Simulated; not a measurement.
# Co2TbB2, r2SCAN: a self-consistent calculation at fixed positions

Program: an electronic-structure code (development build), plane waves with its own PAW datasets. The cell matches entry 1511007 of the Crystallography Open Database, at 0.995 times its volume per atom.

## Input

Lengths are in Å, energies in eV and positions fractional. Keys for the starting density, mixing and convergence are left out.

```yaml
crystal:
  lattice:
    - [0.0, 3.551147, 0.0]
    - [3.551147, 0.0, 0.0]
    - [1.775573, 1.775573, -4.70175]
  atoms:
    - { symbol: Co, position: [0.75, 0.25, 0.5] }
    - { symbol: Co, position: [0.25, 0.75, 0.5] }
    - { symbol: Tb, position: [0.0, 0.0, 0.0] }
    - { symbol: B, position: [0.375, 0.375, 0.25] }
    - { symbol: B, position: [0.625, 0.625, 0.75] }
kpoints:
  mp_grid: { grid: [5, 5, 4], shift: [0.5, 0.5, 0.0] }
magnetization:
  spin_polarized: false
scf:
  occupations: { method: fermi_dirac }
  lower_state_search: standard
hamiltonian:
  pseudopotentials: { kind: paw }
  xc: r2scan
basis:
  ecutwfc: 500
```

## Result

- Free energy: -20529.2677 eV per cell, -4105.8535 eV per atom (its zero depends on the PAW datasets)
- Energy extrapolated to zero smearing: -20529.1999 eV per cell
- Valence electrons: 59
- k-points at the start of the run: 33
- Spin: not polarised

Electrons near each atom are the smooth valence density's integral over a sphere (radii in Å: Co 1.39, Tb 1.40, B 1.15). The spheres may overlap, only waves up to 11 Å⁻¹ are summed, and the values aren't ionic charges.

| Atom | Electrons |
|---|---|
| Co 1 | 17.26 |
| Co 2 | 17.26 |
| Tb 3 | 16.85 |
| B 4 | 2.84 |
| B 5 | 2.84 |

Long-wave Fourier components of the smooth valence density, as its integral over the cell times exp(-iG·r), in electrons:

| h k l | d, Å | Re | Im |
|---|---|---|---|
| 0 0 1 | 4.702 | -14.8 | 0.00 |
| 0 1 0 | 3.322 | 10.2 | 0.00 |
| 1 0 0 | 3.322 | 10.2 | 0.00 |
| 0 1 1 | 3.322 | 10.2 | 0.00 |
| 1 0 1 | 3.322 | 10.2 | 0.00 |
| 1 1 1 | 2.511 | -10.9 | 0.00 |
| 1 -1 0 | 2.511 | -10.9 | 0.00 |
| 0 0 2 | 2.351 | 29.1 | 0.00 |
| 0 1 2 | 2.350 | 10.4 | 0.00 |
| 1 0 2 | 2.350 | 10.4 | 0.00 |
| 0 1 -1 | 2.350 | 10.4 | 0.00 |
| 1 0 -1 | 2.350 | 10.4 | 0.00 |
| 1 1 0 | 2.215 | 29.4 | 0.00 |
| 1 1 2 | 2.215 | 29.4 | 0.00 |

This state isn't known to be the ground state.
